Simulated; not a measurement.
# OsScBa2O6, r2SCAN: a self-consistent calculation at fixed positions

Program: an electronic-structure code (development build), plane waves with its own PAW datasets. The cell is a known structure type with other elements put in, at an estimated volume. It was generated, and needn't be a real material.

## Input

Lengths are in Å, energies in eV and positions fractional. Keys for the starting density, mixing and convergence are left out.

```yaml
crystal:
  lattice:
    - [0.0, 4.11551404, 4.11551404]
    - [4.11551404, 0.0, 4.11551404]
    - [4.11551404, 4.11551404, 0.0]
  atoms:
    - { symbol: Os, position: [0.0, 0.0, 0.0], spin: 3.0 }
    - { symbol: Sc, position: [0.5, 0.5, 0.5] }
    - { symbol: Ba, position: [0.25, 0.25, 0.25] }
    - { symbol: Ba, position: [0.75, 0.75, 0.75] }
    - { symbol: O, position: [0.757561993, 0.242438007, 0.242438007] }
    - { symbol: O, position: [0.242438007, 0.757561993, 0.757561993] }
    - { symbol: O, position: [0.242438007, 0.757561993, 0.242438007] }
    - { symbol: O, position: [0.757561993, 0.242438007, 0.757561993] }
    - { symbol: O, position: [0.242438007, 0.242438007, 0.757561993] }
    - { symbol: O, position: [0.757561993, 0.757561993, 0.242438007] }
kpoints:
  mp_grid: { grid: [4, 4, 4], shift: [0.0, 0.0, 0.0] }
magnetization:
  spin_polarized: true
scf:
  occupations: { method: gaussian, width: 0.0138 }
  lower_state_search: "off"
hamiltonian:
  pseudopotentials: { kind: paw }
  xc: r2scan
basis:
  ecutwfc: 500
```

## Result

- Free energy: -28890.8295 eV per cell, -2889.0829 eV per atom (its zero depends on the PAW datasets)
- Energy extrapolated to zero smearing: -28890.8295 eV per cell
- Valence electrons: 83
- k-points at the start of the run: 8
- Spin: collinear
- Total spin moment of the cell: about 3.0 μB

Electrons near each atom are the smooth valence density's integral over a sphere (radii in Å: Os 1.40, Sc 1.40, Ba 1.40, O 0.95). The spheres may overlap, only waves up to 11 Å⁻¹ are summed, and the values aren't ionic charges. The spin moments are the program's own, from other spheres that don't overlap.

| Atom | Electrons | Spin moment, μB |
|---|---|---|
| Os 1 | 15.23 | 1.39 |
| Sc 2 | 9.93 | 0.01 |
| Ba 3 | 7.38 | 0.01 |
| Ba 4 | 7.38 | 0.01 |
| O 5 | 5.73 | 0.13 |
| O 6 | 5.73 | 0.13 |
| O 7 | 5.73 | 0.13 |
| O 8 | 5.73 | 0.13 |
| O 9 | 5.73 | 0.13 |
| O 10 | 5.73 | 0.13 |

Long-wave Fourier components of the smooth valence density, as its integral over the cell times exp(-iG·r), in electrons:

| h k l | d, Å | Re | Im |
|---|---|---|---|
| 0 0 1 | 4.752 | 5.40 | 0.00 |
| 0 1 0 | 4.752 | 5.40 | 0.00 |
| 1 0 0 | 4.752 | 5.40 | 0.00 |
| 1 1 1 | 4.752 | 5.40 | 0.00 |
| 0 1 1 | 4.115 | 18.8 | 0.00 |
| 1 0 1 | 4.115 | 18.8 | 0.00 |
| 1 1 0 | 4.115 | 18.8 | 0.00 |
| 0 1 -1 | 2.910 | 12.3 | 0.00 |
| 1 0 -1 | 2.910 | 12.3 | 0.00 |
| 1 1 2 | 2.910 | 12.3 | 0.00 |
| 1 2 1 | 2.910 | 12.3 | 0.00 |
| 1 -1 0 | 2.910 | 12.3 | 0.00 |
| 2 1 1 | 2.910 | 12.3 | 0.00 |
| 0 1 2 | 2.482 | 1.53 | 0.00 |

This state isn't known to be the ground state.
